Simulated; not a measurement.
# Th8Ga4, r2SCAN: a self-consistent calculation at fixed positions

Program: an electronic-structure code (development build), plane waves with its own PAW datasets. The cell is disordered. It was generated, and needn't be a real material.

## Input

Lengths are in Å, energies in eV and positions fractional. Keys for the starting density, mixing and convergence are left out.

```yaml
crystal:
  lattice:
    - [6.704641, -1.699257, 0.953292]
    - [0.686297, 7.200741, 0.838152]
    - [-0.028623, 1.225977, 7.841848]
  atoms:
    - { symbol: Th, position: [0.64293, 0.518367, 0.995326] }
    - { symbol: Th, position: [0.007625, 0.806803, 0.509224] }
    - { symbol: Th, position: [0.059033, 0.420019, 0.188528] }
    - { symbol: Th, position: [0.242769, 0.396219, 0.776093] }
    - { symbol: Th, position: [0.520086, 0.849767, 0.605492] }
    - { symbol: Th, position: [0.735159, 0.355958, 0.564676] }
    - { symbol: Th, position: [0.154026, 0.881496, 0.90998] }
    - { symbol: Th, position: [0.718696, 0.04086, 0.17639] }
    - { symbol: Ga, position: [0.783673, 0.998225, 0.822021] }
    - { symbol: Ga, position: [0.326238, 0.136924, 0.111055] }
    - { symbol: Ga, position: [0.374645, 0.404351, 0.407254] }
    - { symbol: Ga, position: [0.395715, 0.723953, 0.186842] }
kpoints:
  mp_grid: { grid: [3, 3, 3], shift: [0.0, 0.5, 0.0] }
magnetization:
  spin_polarized: false
scf:
  occupations: { method: fermi_dirac }
  lower_state_search: "off"
hamiltonian:
  pseudopotentials: { kind: paw }
  xc: r2scan
basis:
  ecutwfc: 500
```

## Result

- Free energy: -121115.3052 eV per cell, -10092.9421 eV per atom (its zero depends on the PAW datasets)
- Energy extrapolated to zero smearing: -121115.0580 eV per cell
- Valence electrons: 148
- k-points at the start of the run: 14
- Spin: not polarised

Electrons near each atom are the smooth valence density's integral over a sphere (radii in Å: Th 1.40, Ga 1.40). The spheres may overlap, only waves up to 11 Å⁻¹ are summed, and the values aren't ionic charges.

| Atom | Electrons |
|---|---|
| Th 1 | 8.48 |
| Th 2 | 8.44 |
| Th 3 | 8.62 |
| Th 4 | 8.52 |
| Th 5 | 8.57 |
| Th 6 | 8.50 |
| Th 7 | 8.56 |
| Th 8 | 8.55 |
| Ga 9 | 12.23 |
| Ga 10 | 12.12 |
| Ga 11 | 12.11 |
| Ga 12 | 12.20 |

Long-wave Fourier components of the smooth valence density, as its integral over the cell times exp(-iG·r), in electrons:

| h k l | d, Å | Re | Im |
|---|---|---|---|
| 0 0 1 | 7.580 | 10.5 | -6.90 |
| 0 1 0 | 6.922 | 1.84 | 0.00 |
| 1 0 0 | 6.855 | -15.0 | -8.56 |
| 0 1 1 | 6.029 | 7.82 | 8.19 |
| 1 0 1 | 5.467 | -15.2 | 5.60 |
| 1 -1 0 | 5.334 | 5.80 | 13.1 |
| 1 0 -1 | 4.772 | 16.1 | -15.2 |
| 1 -1 -1 | 4.612 | -1.14 | -4.93 |
| 0 1 -1 | 4.515 | 16.3 | -10.3 |
| 1 1 0 | 4.510 | 4.74 | 13.1 |
| 1 1 1 | 4.447 | -10.7 | -6.17 |
| 1 -1 1 | 4.149 | 0.21 | 4.41 |
| 0 1 2 | 3.808 | -5.01 | -4.21 |
| 0 0 2 | 3.790 | -1.63 | -11.3 |

This state isn't known to be the ground state.
